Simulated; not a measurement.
# Tl2K2O2, LDA: a self-consistent calculation at fixed positions

Program: an electronic-structure code (development build), plane waves with its own PAW datasets. The cell matches entry 1528008 of the Crystallography Open Database, at 1.013 times its volume per atom.

## Input

Lengths are in Å, energies in eV and positions fractional. Keys for the starting density, mixing and convergence are left out.

```yaml
crystal:
  lattice:
    - [0.0, 3.637045, 0.0]
    - [6.463515, -1.818523, 0.0]
    - [1.793231, 0.0, -6.053847]
  atoms:
    - { symbol: Tl, position: [0.362, 0.724, 0.851] }
    - { symbol: Tl, position: [0.638, 0.276, 0.149] }
    - { symbol: K, position: [0.128, 0.256, 0.654] }
    - { symbol: K, position: [0.872, 0.744, 0.346] }
    - { symbol: O, position: [0.748, 0.496, 0.76] }
    - { symbol: O, position: [0.252, 0.504, 0.24] }
kpoints:
  mp_grid: { grid: [5, 3, 3], shift: [0.0, 0.5, 0.0] }
magnetization:
  spin_polarized: false
scf:
  occupations: { method: fermi_dirac, width: 0.0163 }
  lower_state_search: "off"
hamiltonian:
  pseudopotentials: { kind: paw }
  xc: lda
basis:
  ecutwfc: 420
```

## Result

- Free energy: -26396.9850 eV per cell, -4399.4975 eV per atom (its zero depends on the PAW datasets)
- Energy extrapolated to zero smearing: -26396.9850 eV per cell
- Valence electrons: 56
- k-points at the start of the run: 23
- Spin: not polarised

Electrons near each atom are the smooth valence density's integral over a sphere (radii in Å: Tl 1.40, K 1.40, O 0.95). The spheres may overlap, only waves up to 11 Å⁻¹ are summed, and the values aren't ionic charges.

| Atom | Electrons |
|---|---|
| Tl 1 | 11.24 |
| Tl 2 | 11.24 |
| K 3 | 7.89 |
| K 4 | 7.89 |
| O 5 | 5.49 |
| O 6 | 5.49 |

Long-wave Fourier components of the smooth valence density, as its integral over the cell times exp(-iG·r), in electrons:

| h k l | d, Å | Re | Im |
|---|---|---|---|
| 0 1 0 | 6.197 | -15.6 | 0.00 |
| 0 0 1 | 6.054 | 5.06 | 0.00 |
| 0 1 1 | 5.118 | -6.57 | 0.00 |
| 0 1 -1 | 3.822 | 1.57 | 0.00 |
| 1 0 0 | 3.490 | -2.66 | 0.00 |
| 1 -1 0 | 3.490 | -2.66 | 0.00 |
| 0 2 1 | 3.144 | 0.70 | 0.00 |
| 1 -1 -1 | 3.134 | -3.94 | 0.00 |
| 1 0 1 | 3.134 | -3.94 | 0.00 |
| 0 2 0 | 3.099 | -14.7 | 0.00 |
| 0 1 2 | 3.087 | -13.2 | 0.00 |
| 0 0 2 | 3.027 | -17.0 | 0.00 |
| 1 0 -1 | 2.924 | -14.3 | 0.00 |
| 1 -1 1 | 2.924 | -14.3 | 0.00 |

This state isn't known to be the ground state.
